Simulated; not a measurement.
# Si6VNb2, PBE: a self-consistent calculation at fixed positions

Program: an electronic-structure code (development build), plane waves with its own PAW datasets. The cell is a crystal's, with a point defect. It was generated, and needn't be a real material.

## Input

Lengths are in Å, energies in eV and positions fractional. Keys for the starting density, mixing and convergence are left out.

```yaml
crystal:
  lattice:
    - [4.828938, -0.000208, -0.005748]
    - [-2.41465, 4.178269, 0.001835]
    - [-0.0079, -0.001649, 6.634363]
  atoms:
    - { symbol: Si, position: [0.15746, 0.330819, 0.001879] }
    - { symbol: Si, position: [0.842497, 0.174474, 0.651116] }
    - { symbol: Si, position: [0.645509, 0.825902, 0.334921] }
    - { symbol: Si, position: [0.807788, 0.657056, 0.004549] }
    - { symbol: Si, position: [0.175309, 0.837523, 0.649745] }
    - { symbol: Si, position: [0.318615, 0.172449, 0.322419] }
    - { symbol: V, position: [0.518645, 0.017107, 0.996992] }
    - { symbol: Nb, position: [0.510306, 0.50571, 0.662203] }
    - { symbol: Nb, position: [0.008825, 0.499888, 0.338632] }
kpoints:
  mp_grid: { grid: [4, 4, 3], shift: [0.0, 0.5, 0.0] }
magnetization:
  spin_polarized: false
scf:
  occupations: { method: fermi_dirac }
  lower_state_search: "off"
hamiltonian:
  pseudopotentials: { kind: paw }
  xc: pbe
basis:
  ecutwfc: 420
```

## Result

- Free energy: -15835.7067 eV per cell, -1759.5230 eV per atom (its zero depends on the PAW datasets)
- Energy extrapolated to zero smearing: -15835.6278 eV per cell
- Valence electrons: 63
- k-points at the start of the run: 24
- Spin: not polarised

Electrons near each atom are the smooth valence density's integral over a sphere (radii in Å: Si 1.40, V 1.40, Nb 1.40). The spheres may overlap, only waves up to 11 Å⁻¹ are summed, and the values aren't ionic charges.

| Atom | Electrons |
|---|---|
| Si 1 | 3.48 |
| Si 2 | 3.59 |
| Si 3 | 3.60 |
| Si 4 | 3.45 |
| Si 5 | 3.53 |
| Si 6 | 3.57 |
| V 7 | 12.20 |
| Nb 8 | 11.56 |
| Nb 9 | 11.67 |

Long-wave Fourier components of the smooth valence density, as its integral over the cell times exp(-iG·r), in electrons:

| h k l | d, Å | Re | Im |
|---|---|---|---|
| 0 0 1 | 6.634 | -0.49 | -0.30 |
| 1 -1 0 | 4.181 | -7.92 | 0.79 |
| 1 0 0 | 4.181 | -8.20 | 1.13 |
| 0 1 0 | 4.178 | -6.32 | -0.93 |
| 1 0 -1 | 3.541 | -7.04 | 12.4 |
| 1 -1 -1 | 3.540 | -8.09 | -10.8 |
| 0 1 -1 | 3.536 | 14.7 | -1.47 |
| 0 1 1 | 3.535 | 14.3 | -1.14 |
| 1 -1 1 | 3.534 | -6.78 | 10.6 |
| 1 0 1 | 3.533 | -9.01 | -9.85 |
| 0 0 2 | 3.317 | 2.60 | -0.05 |
| 1 0 -2 | 2.602 | -7.17 | -7.64 |
| 1 -1 -2 | 2.601 | -6.43 | 9.36 |
| 0 1 -2 | 2.599 | 11.1 | -0.98 |

This state isn't known to be the ground state.
